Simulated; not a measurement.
# Ca2Mg4As3, a composed functional: a self-consistent calculation at fixed positions

Program: an electronic-structure code (development build), plane waves with its own PAW datasets. The cell is a crystal's, with a point defect. It was generated, and needn't be a real material.

## Input

Lengths are in Å, energies in eV and positions fractional. Keys for the starting density, mixing and convergence are left out.

```yaml
crystal:
  lattice:
    - [6.731326, 3.881799, -0.115283]
    - [-2.255253, 3.901679, -0.009426]
    - [2.151082, 3.823655, 7.33169]
  atoms:
    - { symbol: Ca, position: [0.986465, 0.000246, 0.006861] }
    - { symbol: Ca, position: [0.500669, 0.513516, 0.001889] }
    - { symbol: Mg, position: [0.351634, 0.671875, 0.639608] }
    - { symbol: Mg, position: [0.851901, 0.190952, 0.633549] }
    - { symbol: Mg, position: [0.153473, 0.820913, 0.360366] }
    - { symbol: Mg, position: [0.655139, 0.327849, 0.359252] }
    - { symbol: As, position: [0.043701, 0.369027, 0.252636] }
    - { symbol: As, position: [0.547915, 0.874334, 0.243133] }
    - { symbol: As, position: [0.457014, 0.122718, 0.750858] }
kpoints:
  mp_grid: { grid: [3, 4, 3], shift: [0.0, 0.0, 0.5] }
magnetization:
  spin_polarized: false
scf:
  occupations: { method: fermi_dirac }
  lower_state_search: "off"
hamiltonian:
  pseudopotentials: { kind: paw }
  xc: { exchange: r2scan, correlation: pbe }
basis:
  ecutwfc: 500
```

## Result

- Free energy: -25948.4151 eV per cell, -2883.1572 eV per atom (its zero depends on the PAW datasets)
- Energy extrapolated to zero smearing: -25948.3766 eV per cell
- Valence electrons: 105
- k-points at the start of the run: 19
- Spin: not polarised

Electrons near each atom are the smooth valence density's integral over a sphere (radii in Å: Ca 1.40, Mg 1.40, As 1.40). The spheres may overlap, only waves up to 11 Å⁻¹ are summed, and the values aren't ionic charges.

| Atom | Electrons |
|---|---|
| Ca 1 | 8.29 |
| Ca 2 | 8.30 |
| Mg 3 | 8.77 |
| Mg 4 | 8.74 |
| Mg 5 | 8.80 |
| Mg 6 | 8.83 |
| As 7 | 14.16 |
| As 8 | 14.16 |
| As 9 | 14.13 |

Long-wave Fourier components of the smooth valence density, as its integral over the cell times exp(-iG·r), in electrons:

| h k l | d, Å | Re | Im |
|---|---|---|---|
| 0 0 1 | 7.392 | -5.85 | -14.6 |
| 1 0 0 | 6.962 | -13.1 | -2.54 |
| 1 0 1 | 6.794 | 3.12 | -13.0 |
| 0 1 0 | 4.316 | 8.02 | -8.52 |
| 0 1 1 | 4.306 | 9.80 | 9.25 |
| 1 0 -1 | 4.218 | -4.88 | 12.7 |
| 1 0 2 | 4.106 | 12.2 | 4.59 |
| 1 -1 0 | 3.900 | -18.5 | 11.9 |
| 1 1 1 | 3.896 | -20.2 | 10.0 |
| 2 0 1 | 3.884 | -21.4 | -8.50 |
| 0 0 2 | 3.696 | -26.8 | -1.40 |
| 2 0 0 | 3.481 | 30.9 | -4.99 |
| 1 1 0 | 3.473 | 12.7 | -6.73 |
| 1 -1 -1 | 3.465 | 12.1 | -3.26 |

This state isn't known to be the ground state.
